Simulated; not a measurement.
# C8Ca4, PBE: a self-consistent calculation at fixed positions

Program: an electronic-structure code (development build), plane waves with its own PAW datasets. The cell is strained, with displaced atoms. It was generated, and needn't be a real material.

## Input

Lengths are in Å, energies in eV and positions fractional. Keys for the starting density, mixing and convergence are left out.

```yaml
crystal:
  lattice:
    - [4.2759836, 6.00322323, 0.0024996]
    - [4.26360438, -6.00932078, -0.00851225]
    - [0.1769378, 0.23298774, -3.98483129]
  atoms:
    - { symbol: C, position: [0.29602611, 0.04667527, 0.82541255] }
    - { symbol: C, position: [0.69403796, 0.9449597, 0.18351775] }
    - { symbol: Ca, position: [0.50620915, 0.2326491, 0.29261125] }
    - { symbol: Ca, position: [0.47997792, 0.75673645, 0.71857461] }
    - { symbol: Ca, position: [0.98442431, 0.74570563, 0.22127678] }
    - { symbol: Ca, position: [0.01542869, 0.24161423, 0.78383788] }
    - { symbol: C, position: [0.19300373, 0.9509999, 0.67222914] }
    - { symbol: C, position: [0.80461174, 0.05111332, 0.32340492] }
    - { symbol: C, position: [0.75192599, 0.43484917, 0.67806656] }
    - { symbol: C, position: [0.2409536, 0.57469463, 0.31231648] }
    - { symbol: C, position: [0.74620897, 0.57080325, 0.8345997] }
    - { symbol: C, position: [0.2580633, 0.42796704, 0.18651263] }
kpoints:
  mp_grid: { grid: [3, 3, 5], shift: [0.5, 0.5, 0.5] }
magnetization:
  spin_polarized: false
scf:
  occupations: { method: cold, width: 0.0121 }
  lower_state_search: "off"
hamiltonian:
  pseudopotentials: { kind: paw }
  xc: pbe
basis:
  ecutwfc: 420
```

## Result

- Free energy: -9270.1641 eV per cell, -772.5137 eV per atom (its zero depends on the PAW datasets)
- Energy extrapolated to zero smearing: -9270.1641 eV per cell
- Valence electrons: 72
- k-points at the start of the run: 23
- Spin: not polarised

Electrons near each atom are the smooth valence density's integral over a sphere (radii in Å: C 1.06, Ca 1.40). The spheres may overlap, only waves up to 11 Å⁻¹ are summed, and the values aren't ionic charges.

| Atom | Electrons |
|---|---|
| C 1 | 4.76 |
| C 2 | 4.64 |
| Ca 3 | 8.37 |
| Ca 4 | 8.36 |
| Ca 5 | 8.40 |
| Ca 6 | 8.36 |
| C 7 | 4.75 |
| C 8 | 4.64 |
| C 9 | 4.41 |
| C 10 | 4.31 |
| C 11 | 4.42 |
| C 12 | 4.29 |

Long-wave Fourier components of the smooth valence density, as its integral over the cell times exp(-iG·r), in electrons:

| h k l | d, Å | Re | Im |
|---|---|---|---|
| 0 1 0 | 6.959 | 2.33 | 0.38 |
| 1 0 0 | 6.944 | 0.19 | -0.75 |
| 1 -1 0 | 5.996 | -0.43 | -0.38 |
| 1 1 0 | 4.266 | -1.01 | -0.30 |
| 0 0 1 | 3.985 | -0.41 | -0.35 |
| 1 -2 0 | 3.623 | -0.09 | 1.13 |
| 2 -1 0 | 3.617 | 4.78 | -0.04 |
| 1 0 1 | 3.566 | 4.87 | 0.20 |
| 0 2 0 | 3.479 | -9.26 | -1.85 |
| 2 0 0 | 3.472 | 4.77 | 0.65 |
| 0 1 1 | 3.463 | -0.32 | 0.59 |
| 0 1 -1 | 3.453 | -0.72 | 0.20 |
| 1 -1 1 | 3.410 | -2.28 | 0.96 |
| 1 0 -1 | 3.356 | 1.55 | 0.09 |

This state isn't known to be the ground state.
